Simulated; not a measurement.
# K2NaF6Ge, a composed functional: a self-consistent calculation at fixed positions

Program: an electronic-structure code (development build), plane waves with its own PAW datasets. The cell is a known structure type with other elements put in, at an estimated volume. It was generated, and needn't be a real material.

## Input

Lengths are in Å, energies in eV and positions fractional. Keys for the starting density, mixing and convergence are left out.

```yaml
crystal:
  lattice:
    - [0.0, 4.234687, 4.234687]
    - [4.234687, 0.0, 4.234687]
    - [4.234687, 4.234687, 0.0]
  atoms:
    - { symbol: K, position: [0.25, 0.25, 0.25] }
    - { symbol: K, position: [0.75, 0.75, 0.75] }
    - { symbol: Na, position: [0.5, 0.5, 0.5] }
    - { symbol: F, position: [0.76, 0.24, 0.24] }
    - { symbol: F, position: [0.24, 0.76, 0.24] }
    - { symbol: F, position: [0.24, 0.76, 0.76] }
    - { symbol: F, position: [0.76, 0.24, 0.76] }
    - { symbol: F, position: [0.24, 0.24, 0.76] }
    - { symbol: F, position: [0.76, 0.76, 0.24] }
    - { symbol: Ge, position: [0.0, 0.0, 0.0] }
kpoints:
  mp_grid: { grid: [4, 4, 4], shift: [0.0, 0.0, 0.0] }
magnetization:
  spin_polarized: false
scf:
  occupations: { method: fermi_dirac }
  lower_state_search: "off"
hamiltonian:
  pseudopotentials: { kind: paw }
  xc: { exchange: b88, correlation: pbe }
basis:
  ecutwfc: 420
```

## Result

- Free energy: -13745.6752 eV per cell, -1374.5675 eV per atom (its zero depends on the PAW datasets)
- Energy extrapolated to zero smearing: -13745.6219 eV per cell
- Valence electrons: 83
- k-points at the start of the run: 8
- Spin: not polarised

Electrons near each atom are the smooth valence density's integral over a sphere (radii in Å: K 1.40, Na 1.40, F 0.96, Ge 1.40). The spheres may overlap, only waves up to 11 Å⁻¹ are summed, and the values aren't ionic charges.

| Atom | Electrons |
|---|---|
| K 1 | 7.82 |
| K 2 | 7.82 |
| Na 3 | 8.60 |
| F 4 | 6.70 |
| F 5 | 6.70 |
| F 6 | 6.70 |
| F 7 | 6.70 |
| F 8 | 6.70 |
| F 9 | 6.70 |
| Ge 10 | 13.15 |

Long-wave Fourier components of the smooth valence density, as its integral over the cell times exp(-iG·r), in electrons:

| h k l | d, Å | Re | Im |
|---|---|---|---|
| 0 0 1 | 4.890 | 6.26 | 0.00 |
| 0 1 0 | 4.890 | 6.26 | 0.00 |
| 1 0 0 | 4.890 | 6.26 | 0.00 |
| 1 1 1 | 4.890 | 6.26 | 0.00 |
| 0 1 1 | 4.235 | 18.3 | 0.00 |
| 1 0 1 | 4.235 | 18.3 | 0.00 |
| 1 1 0 | 4.235 | 18.3 | 0.00 |
| 0 1 -1 | 2.994 | 15.4 | 0.00 |
| 1 0 -1 | 2.994 | 15.4 | 0.00 |
| 1 1 2 | 2.994 | 15.4 | 0.00 |
| 1 2 1 | 2.994 | 15.4 | 0.00 |
| 1 -1 0 | 2.994 | 15.4 | 0.00 |
| 2 1 1 | 2.994 | 15.4 | 0.00 |
| 0 1 2 | 2.554 | 1.85 | 0.00 |

This state isn't known to be the ground state.
